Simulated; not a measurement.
# PrLuCo4, PBE: a self-consistent calculation at fixed positions

Program: an electronic-structure code (development build), plane waves with its own PAW datasets. The cell is a crystal's, with a point defect. It was generated, and needn't be a real material.

## Input

Lengths are in Å, energies in eV and positions fractional. Keys for the starting density, mixing and convergence are left out.

```yaml
crystal:
  lattice:
    - [0.086457, 3.592392, 3.528381]
    - [3.666073, 0.075545, 3.539293]
    - [3.689144, 3.626375, 0.052474]
  atoms:
    - { symbol: Pr, position: [0.995675, 0.011606, 0.008652] }
    - { symbol: Lu, position: [0.240971, 0.264755, 0.259042] }
    - { symbol: Co, position: [0.647127, 0.609216, 0.62297] }
    - { symbol: Co, position: [0.133701, 0.623995, 0.611932] }
    - { symbol: Co, position: [0.630487, 0.627623, 0.122817] }
    - { symbol: Co, position: [0.617736, 0.120795, 0.646215] }
kpoints:
  mp_grid: { grid: [5, 5, 5], shift: [0.5, 0.5, 0.5] }
magnetization:
  spin_polarized: false
scf:
  occupations: { method: fermi_dirac }
  lower_state_search: "off"
hamiltonian:
  pseudopotentials: { kind: paw }
  xc: pbe
basis:
  ecutwfc: 420
```

## Result

- Free energy: -42172.4694 eV per cell, -7028.7449 eV per atom (its zero depends on the PAW datasets)
- Energy extrapolated to zero smearing: -42172.2355 eV per cell
- Valence electrons: 106
- k-points at the start of the run: 63
- Spin: not polarised

Electrons near each atom are the smooth valence density's integral over a sphere (radii in Å: Pr 1.40, Lu 1.40, Co 1.39). The spheres may overlap, only waves up to 11 Å⁻¹ are summed, and the values aren't ionic charges.

| Atom | Electrons |
|---|---|
| Pr 1 | 10.65 |
| Lu 2 | 23.03 |
| Co 3 | 16.83 |
| Co 4 | 16.84 |
| Co 5 | 16.84 |
| Co 6 | 16.83 |

Long-wave Fourier components of the smooth valence density, as its integral over the cell times exp(-iG·r), in electrons:

| h k l | d, Å | Re | Im |
|---|---|---|---|
| 1 1 1 | 4.204 | -10.8 | -0.79 |
| 0 0 1 | 4.122 | -12.8 | 0.30 |
| 0 1 0 | 4.089 | -14.7 | -0.87 |
| 1 0 0 | 4.073 | -10.3 | 1.22 |
| 0 1 1 | 3.633 | -7.44 | 1.99 |
| 1 0 1 | 3.570 | -14.9 | -0.04 |
| 1 1 0 | 3.507 | -13.4 | 0.33 |
| 1 1 2 | 2.586 | 19.4 | -3.46 |
| 1 2 1 | 2.545 | 19.3 | -4.16 |
| 2 1 1 | 2.516 | 19.5 | 0.28 |
| 1 -1 0 | 2.509 | 18.8 | 0.27 |
| 1 0 -1 | 2.501 | 18.9 | 4.46 |
| 0 1 -1 | 2.488 | 19.2 | -1.96 |
| 1 2 2 | 2.212 | 12.5 | -30.5 |

This state isn't known to be the ground state.
